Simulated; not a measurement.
# Si2YbOs2, PBE: a self-consistent calculation at fixed positions

Program: an electronic-structure code (development build), plane waves with its own PAW datasets. The cell is a known structure type with other elements put in, at an estimated volume. It was generated, and needn't be a real material.

## Input

Lengths are in Å, energies in eV and positions fractional. Keys for the starting density, mixing and convergence are left out.

```yaml
crystal:
  lattice:
    - [0.0, 3.975847, 0.0]
    - [3.975847, 0.0, 0.0]
    - [1.987923, 1.987923, -4.925763]
  atoms:
    - { symbol: Si, position: [0.375, 0.375, 0.25] }
    - { symbol: Si, position: [0.625, 0.625, 0.75] }
    - { symbol: Yb, position: [0.0, 0.0, 0.0] }
    - { symbol: Os, position: [0.75, 0.25, 0.5] }
    - { symbol: Os, position: [0.25, 0.75, 0.5] }
kpoints:
  mp_grid: { grid: [5, 5, 4], shift: [0.0, 0.0, 0.5] }
magnetization:
  spin_polarized: false
scf:
  occupations: { method: fermi_dirac }
  lower_state_search: "off"
hamiltonian:
  pseudopotentials: { kind: paw }
  xc: pbe
basis:
  ecutwfc: 420
```

## Result

- Free energy: -37838.3394 eV per cell, -7567.6679 eV per atom (its zero depends on the PAW datasets)
- Energy extrapolated to zero smearing: -37838.2436 eV per cell
- Valence electrons: 64
- k-points at the start of the run: 30
- Spin: not polarised

Electrons near each atom are the smooth valence density's integral over a sphere (radii in Å: Si 1.40, Yb 1.40, Os 1.40). The spheres may overlap, only waves up to 11 Å⁻¹ are summed, and the values aren't ionic charges.

| Atom | Electrons |
|---|---|
| Si 1 | 4.39 |
| Si 2 | 4.39 |
| Yb 3 | 22.12 |
| Os 4 | 15.35 |
| Os 5 | 15.35 |

Long-wave Fourier components of the smooth valence density, as its integral over the cell times exp(-iG·r), in electrons:

| h k l | d, Å | Re | Im |
|---|---|---|---|
| 0 0 1 | 4.926 | -5.39 | 0.00 |
| 0 1 0 | 3.687 | 15.8 | 0.00 |
| 0 1 1 | 3.687 | 15.8 | 0.00 |
| 1 0 0 | 3.687 | 15.8 | 0.00 |
| 1 0 1 | 3.687 | 15.8 | 0.00 |
| 1 1 1 | 2.811 | 0.60 | 0.00 |
| 1 -1 0 | 2.811 | 0.59 | 0.00 |
| 0 1 2 | 2.532 | 15.5 | 0.00 |
| 0 1 -1 | 2.532 | 15.5 | 0.00 |
| 1 0 2 | 2.532 | 15.5 | 0.00 |
| 1 0 -1 | 2.532 | 15.5 | 0.00 |
| 0 0 2 | 2.463 | 27.4 | 0.00 |
| 1 -1 1 | 2.442 | 28.3 | 0.00 |
| 1 -1 -1 | 2.442 | 28.3 | 0.00 |

This state isn't known to be the ground state.
